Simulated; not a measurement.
# P4Sr2Fe4, r2SCAN: a self-consistent calculation at fixed positions

Program: an electronic-structure code (development build), plane waves with its own PAW datasets. The cell is a known structure type with other elements put in, at an estimated volume. It was generated, and needn't be a real material.

## Input

Lengths are in Å, energies in eV and positions fractional. Keys for the starting density, mixing and convergence are left out.

```yaml
crystal:
  lattice:
    - [0.0, 3.834786, 0.0]
    - [3.834786, 0.0, 0.0]
    - [3.834786, 3.834786, -11.734808]
  atoms:
    - { symbol: P, position: [0.3525, 0.3525, 0.1475] }
    - { symbol: P, position: [0.3525, 0.3525, 0.6475] }
    - { symbol: P, position: [0.6475, 0.6475, 0.3525] }
    - { symbol: P, position: [0.6475, 0.6475, 0.8525] }
    - { symbol: Sr, position: [0.0, 0.0, 0.0] }
    - { symbol: Sr, position: [0.0, 0.0, 0.5] }
    - { symbol: Fe, position: [0.75, 0.25, 0.25], spin: 4.0 }
    - { symbol: Fe, position: [0.75, 0.25, 0.75], spin: 4.0 }
    - { symbol: Fe, position: [0.25, 0.75, 0.25], spin: 4.0 }
    - { symbol: Fe, position: [0.25, 0.75, 0.75], spin: 4.0 }
kpoints:
  mp_grid: { grid: [5, 5, 2], shift: [0.5, 0.5, 0.0] }
magnetization:
  spin_polarized: true
scf:
  occupations: { method: methfessel_paxton, width: 0.169 }
hamiltonian:
  pseudopotentials: { kind: paw }
  xc: r2scan
basis:
  ecutwfc: 500
```

## Result

- Free energy: -28097.7809 eV per cell, -2809.7781 eV per atom (its zero depends on the PAW datasets)
- Energy extrapolated to zero smearing: -28097.7801 eV per cell
- Valence electrons: 104
- k-points at the start of the run: 26 (the crystal's symmetry wasn't imposed)
- Spin: collinear
- Total spin moment of the cell: about 0.0 μB

Electrons near each atom are the smooth valence density's integral over a sphere (radii in Å: P 1.39, Sr 1.40, Fe 1.40). The spheres may overlap, only waves up to 11 Å⁻¹ are summed, and the values aren't ionic charges. The spin moments are the program's own, from other spheres that don't overlap.

| Atom | Electrons | Spin moment, μB |
|---|---|---|
| P 1 | 5.00 | 0.00 |
| P 2 | 5.00 | 0.00 |
| P 3 | 5.00 | 0.00 |
| P 4 | 5.00 | 0.00 |
| Sr 5 | 8.04 | 0.00 |
| Sr 6 | 8.04 | 0.00 |
| Fe 7 | 16.16 | 2.03 |
| Fe 8 | 16.16 | 2.03 |
| Fe 9 | 16.16 | -2.03 |
| Fe 10 | 16.16 | -2.03 |

Long-wave Fourier components of the smooth valence density, as its integral over the cell times exp(-iG·r), in electrons:

| h k l | d, Å | Re | Im |
|---|---|---|---|
| 0 0 2 | 5.867 | -46.9 | 0.00 |
| 0 1 0 | 3.645 | 5.13 | 0.00 |
| 0 1 2 | 3.645 | 5.13 | 0.00 |
| 1 0 0 | 3.645 | 5.13 | 0.00 |
| 1 0 2 | 3.645 | 5.13 | 0.00 |
| 0 0 4 | 2.934 | 48.2 | 0.00 |
| 0 1 4 | 2.738 | 13.5 | 0.00 |
| 0 1 -2 | 2.738 | 13.5 | 0.00 |
| 1 0 4 | 2.738 | 13.5 | 0.00 |
| 1 0 -2 | 2.738 | 13.5 | 0.00 |
| 1 1 2 | 2.712 | -29.2 | 0.00 |
| 1 -1 0 | 2.712 | -29.2 | 0.00 |
| 1 1 0 | 2.462 | 46.1 | 0.00 |
| 1 1 4 | 2.462 | 46.1 | 0.00 |

This state isn't known to be the ground state.
